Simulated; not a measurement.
# Ge8Ca16, r2SCAN: a self-consistent calculation at fixed positions

Program: an electronic-structure code (development build), plane waves with its own PAW datasets. The cell is disordered. It was generated, and needn't be a real material.

## Input

Lengths are in Å, energies in eV and positions fractional. Keys for the starting density, mixing and convergence are left out.

```yaml
crystal:
  lattice:
    - [8.661092, 0.530449, -0.659823]
    - [0.27019, 9.806739, 1.345215]
    - [0.719967, -0.556958, 9.61958]
  atoms:
    - { symbol: Ge, position: [0.53565, 0.522974, 0.686663] }
    - { symbol: Ge, position: [0.245932, 0.532307, 0.396696] }
    - { symbol: Ge, position: [0.948586, 0.212846, 0.457078] }
    - { symbol: Ge, position: [0.104963, 0.650369, 0.619504] }
    - { symbol: Ge, position: [0.493979, 0.019632, 0.792315] }
    - { symbol: Ge, position: [0.161429, 0.910444, 0.686548] }
    - { symbol: Ge, position: [0.95687, 0.410724, 0.644616] }
    - { symbol: Ge, position: [0.999547, 0.063151, 0.229201] }
    - { symbol: Ca, position: [0.526595, 0.599748, 0.182412] }
    - { symbol: Ca, position: [0.56605, 0.013961, 0.354575] }
    - { symbol: Ca, position: [0.607872, 0.341833, 0.44336] }
    - { symbol: Ca, position: [0.800618, 0.630564, 0.854384] }
    - { symbol: Ca, position: [0.98977, 0.080464, 0.904465] }
    - { symbol: Ca, position: [0.751258, 0.674763, 0.463509] }
    - { symbol: Ca, position: [0.804915, 0.964232, 0.634486] }
    - { symbol: Ca, position: [0.01221, 0.679692, 0.164078] }
    - { symbol: Ca, position: [0.931713, 0.359213, 0.085813] }
    - { symbol: Ca, position: [0.304215, 0.2942, 0.676217] }
    - { symbol: Ca, position: [0.265986, 0.253037, 0.272677] }
    - { symbol: Ca, position: [0.302323, 0.873799, 0.025781] }
    - { symbol: Ca, position: [0.275982, 0.550691, 0.907983] }
    - { symbol: Ca, position: [0.234467, 0.846977, 0.383709] }
    - { symbol: Ca, position: [0.528979, 0.246943, 0.998064] }
    - { symbol: Ca, position: [0.696525, 0.89909, 0.049936] }
kpoints:
  mp_grid: { grid: [2, 2, 2], shift: [0.5, 0.5, 0.0] }
magnetization:
  spin_polarized: false
scf:
  occupations: { method: fermi_dirac }
  lower_state_search: "off"
hamiltonian:
  pseudopotentials: { kind: paw }
  xc: r2scan
basis:
  ecutwfc: 500
```

## Result

- Free energy: -63568.6456 eV per cell, -2648.6936 eV per atom (its zero depends on the PAW datasets)
- Energy extrapolated to zero smearing: -63568.3578 eV per cell
- Valence electrons: 272
- k-points at the start of the run: 4
- Spin: not polarised

Electrons near each atom are the smooth valence density's integral over a sphere (radii in Å: Ge 1.40, Ca 1.40). The spheres may overlap, only waves up to 11 Å⁻¹ are summed, and the values aren't ionic charges.

| Atom | Electrons |
|---|---|
| Ge 1 | 12.68 |
| Ge 2 | 12.71 |
| Ge 3 | 12.66 |
| Ge 4 | 12.71 |
| Ge 5 | 12.68 |
| Ge 6 | 12.64 |
| Ge 7 | 12.62 |
| Ge 8 | 12.72 |
| Ca 9 | 8.37 |
| Ca 10 | 8.35 |
| Ca 11 | 8.39 |
| Ca 12 | 8.33 |
| Ca 13 | 8.37 |
| Ca 14 | 8.34 |
| Ca 15 | 8.39 |
| Ca 16 | 8.38 |
| Ca 17 | 8.36 |
| Ca 18 | 8.36 |
| Ca 19 | 8.40 |
| Ca 20 | 8.39 |
| Ca 21 | 8.37 |
| Ca 22 | 8.41 |
| Ca 23 | 8.32 |
| Ca 24 | 8.42 |

Long-wave Fourier components of the smooth valence density, as the integral over the cell of the density times exp(-iG·r), in electrons:

| h k l | d, Å | Re | Im |
|---|---|---|---|
| 0 1 0 | 9.840 | -4.17 | 1.48 |
| 0 0 1 | 9.631 | -24.0 | 12.0 |
| 1 0 0 | 8.676 | 18.9 | -15.7 |
| 0 1 1 | 7.179 | 11.3 | -1.27 |
| 1 1 0 | 6.775 | 12.5 | 3.75 |
| 0 1 -1 | 6.621 | 26.8 | 12.6 |
| 1 0 -1 | 6.482 | -14.6 | 11.5 |
| 1 0 1 | 6.411 | -16.3 | 0.93 |
| 1 -1 0 | 6.270 | -4.25 | 6.98 |
| 1 1 1 | 5.668 | -13.3 | -13.1 |
| 1 1 -1 | 5.423 | -5.64 | 4.69 |
| 1 -1 -1 | 5.404 | -15.4 | 5.20 |
| 1 -1 1 | 5.117 | 22.0 | -13.0 |
| 0 2 0 | 4.920 | 29.0 | -10.2 |

This state isn't known to be the ground state.
